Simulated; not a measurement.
# Li2Cu2O4, r2SCAN: a self-consistent calculation at fixed positions

Program: an electronic-structure code (development build), plane waves with its own PAW datasets. The cell is a known structure type with other elements put in, at an estimated volume. It was generated, and needn't be a real material.

## Input

Lengths are in Å, energies in eV and positions fractional. Keys for the starting density, mixing and convergence are left out.

```yaml
crystal:
  lattice:
    - [0.0, 4.99257805, 0.0]
    - [-1.44123509, 0.83209634, 4.79521875]
    - [1.44123509, 0.83209634, 4.79521875]
  atoms:
    - { symbol: Li, position: [0.25, 0.25, 0.25] }
    - { symbol: Li, position: [0.75, 0.75, 0.75] }
    - { symbol: Cu, position: [0.0, 0.0, 0.0] }
    - { symbol: Cu, position: [0.5, 0.5, 0.5] }
    - { symbol: O, position: [0.3704, 0.8888, 0.8888] }
    - { symbol: O, position: [0.8704, 0.3888, 0.3888] }
    - { symbol: O, position: [0.1296, 0.6112, 0.6112] }
    - { symbol: O, position: [0.6296, 0.1112, 0.1112] }
kpoints:
  mp_grid: { grid: [4, 6, 6], shift: [0.5, 0.0, 0.0] }
magnetization:
  spin_polarized: true
scf:
  occupations: { method: fermi_dirac }
hamiltonian:
  pseudopotentials: { kind: paw }
  xc: r2scan
basis:
  ecutwfc: 500
```

## Result

- Free energy: -15946.7108 eV per cell, -1993.3389 eV per atom (its zero depends on the PAW datasets)
- Energy extrapolated to zero smearing: -15946.7092 eV per cell
- Valence electrons: 68
- k-points at the start of the run: 42
- Spin: collinear
- Total spin moment of the cell: about 4.0 μB

Electrons near each atom are the smooth valence density's integral over a sphere (radii in Å: Li 1.40, Cu 1.40, O 0.95). The spheres may overlap, only waves up to 11 Å⁻¹ are summed, and the values aren't ionic charges. The spin moments are the program's own, from other spheres that don't overlap.

| Atom | Electrons | Spin moment, μB |
|---|---|---|
| Li 1 | 3.24 | 0.01 |
| Li 2 | 3.24 | 0.01 |
| Cu 3 | 19.39 | 1.02 |
| Cu 4 | 19.39 | 1.02 |
| O 5 | 5.71 | 0.46 |
| O 6 | 5.71 | 0.46 |
| O 7 | 5.71 | 0.46 |
| O 8 | 5.71 | 0.46 |

Long-wave Fourier components of the smooth valence density, as its integral over the cell times exp(-iG·r), in electrons:

| h k l | d, Å | Re | Im |
|---|---|---|---|
| 0 1 1 | 4.795 | 32.4 | 0.00 |
| 1 0 1 | 2.459 | 21.8 | 0.00 |
| 1 1 0 | 2.459 | 21.8 | 0.00 |
| 2 0 0 | 2.459 | 21.8 | 0.00 |
| 0 2 2 | 2.398 | 14.8 | 0.00 |
| 1 0 -1 | 2.358 | 13.9 | 0.00 |
| 1 -1 0 | 2.358 | 13.9 | 0.00 |
| 2 1 1 | 2.358 | 13.9 | 0.00 |
| 1 1 2 | 2.051 | 38.3 | 0.00 |
| 1 2 1 | 2.051 | 38.3 | 0.00 |
| 2 -1 -1 | 2.051 | 38.3 | 0.00 |
| 1 -2 -1 | 1.885 | 15.6 | 0.00 |
| 1 -1 -2 | 1.885 | 15.6 | 0.00 |
| 2 2 2 | 1.885 | 15.6 | 0.00 |

This state isn't known to be the ground state.
